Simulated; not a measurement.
# O2Cu2Cl6, r2SCAN: a self-consistent calculation at fixed positions

Program: an electronic-structure code (development build), plane waves with its own PAW datasets. The cell is a known structure type with other elements put in, at an estimated volume. It was generated, and needn't be a real material.

## Input

Lengths are in Å, energies in eV and positions fractional. Keys for the starting density, mixing and convergence are left out.

```yaml
crystal:
  lattice:
    - [0.0, 3.574301, 0.0]
    - [7.807415, -1.787151, 0.0]
    - [3.460082, 0.0, -7.893527]
  atoms:
    - { symbol: O, position: [0.731, 0.462, 0.579] }
    - { symbol: O, position: [0.269, 0.538, 0.421] }
    - { symbol: Cu, position: [0.196, 0.392, 0.6849] }
    - { symbol: Cu, position: [0.804, 0.608, 0.3151] }
    - { symbol: Cl, position: [0.33, 0.66, 0.7505] }
    - { symbol: Cl, position: [0.67, 0.34, 0.2495] }
    - { symbol: Cl, position: [0.6169, 0.2338, 0.9341] }
    - { symbol: Cl, position: [0.3831, 0.7662, 0.0659] }
    - { symbol: Cl, position: [0.0479, 0.0958, 0.6497] }
    - { symbol: Cl, position: [0.9521, 0.9042, 0.3503] }
kpoints:
  mp_grid: { grid: [5, 3, 3], shift: [0.5, 0.0, 0.0] }
magnetization:
  spin_polarized: false
scf:
  occupations: { method: methfessel_paxton, width: 0.0196 }
  lower_state_search: "off"
hamiltonian:
  pseudopotentials: { kind: paw }
  xc: r2scan
basis:
  ecutwfc: 500
```

## Result

- Free energy: -20893.1600 eV per cell, -2089.3160 eV per atom (its zero depends on the PAW datasets)
- Energy extrapolated to zero smearing: -20893.1600 eV per cell
- Valence electrons: 92
- k-points at the start of the run: 23
- Spin: not polarised

Electrons near each atom are the smooth valence density's integral over a sphere (radii in Å: O 0.95, Cu 1.40, Cl 1.28). The spheres may overlap, only waves up to 11 Å⁻¹ are summed, and the values aren't ionic charges.

| Atom | Electrons |
|---|---|
| O 1 | 5.45 |
| O 2 | 5.45 |
| Cu 3 | 18.52 |
| Cu 4 | 18.52 |
| Cl 5 | 5.97 |
| Cl 6 | 5.97 |
| Cl 7 | 5.96 |
| Cl 8 | 5.96 |
| Cl 9 | 5.96 |
| Cl 10 | 5.96 |

Long-wave Fourier components of the smooth valence density, as its integral over the cell times exp(-iG·r), in electrons:

| h k l | d, Å | Re | Im |
|---|---|---|---|
| 0 0 1 | 7.894 | -20.3 | 0.00 |
| 0 1 0 | 7.151 | -33.9 | 0.00 |
| 0 1 1 | 6.839 | 37.6 | 0.00 |
| 0 1 -1 | 4.480 | -5.16 | 0.00 |
| 0 1 2 | 4.252 | 0.24 | 0.00 |
| 0 0 2 | 3.947 | -21.9 | 0.00 |
| 0 2 1 | 3.898 | -34.7 | 0.00 |
| 0 2 0 | 3.575 | 6.23 | 0.00 |
| 1 0 0 | 3.468 | 6.82 | 0.00 |
| 1 -1 0 | 3.468 | 6.82 | 0.00 |
| 0 2 2 | 3.419 | 16.5 | 0.00 |
| 1 0 1 | 3.295 | 15.4 | 0.00 |
| 1 -1 -1 | 3.295 | 15.4 | 0.00 |
| 1 0 -1 | 3.067 | -38.3 | 0.00 |

This state isn't known to be the ground state.
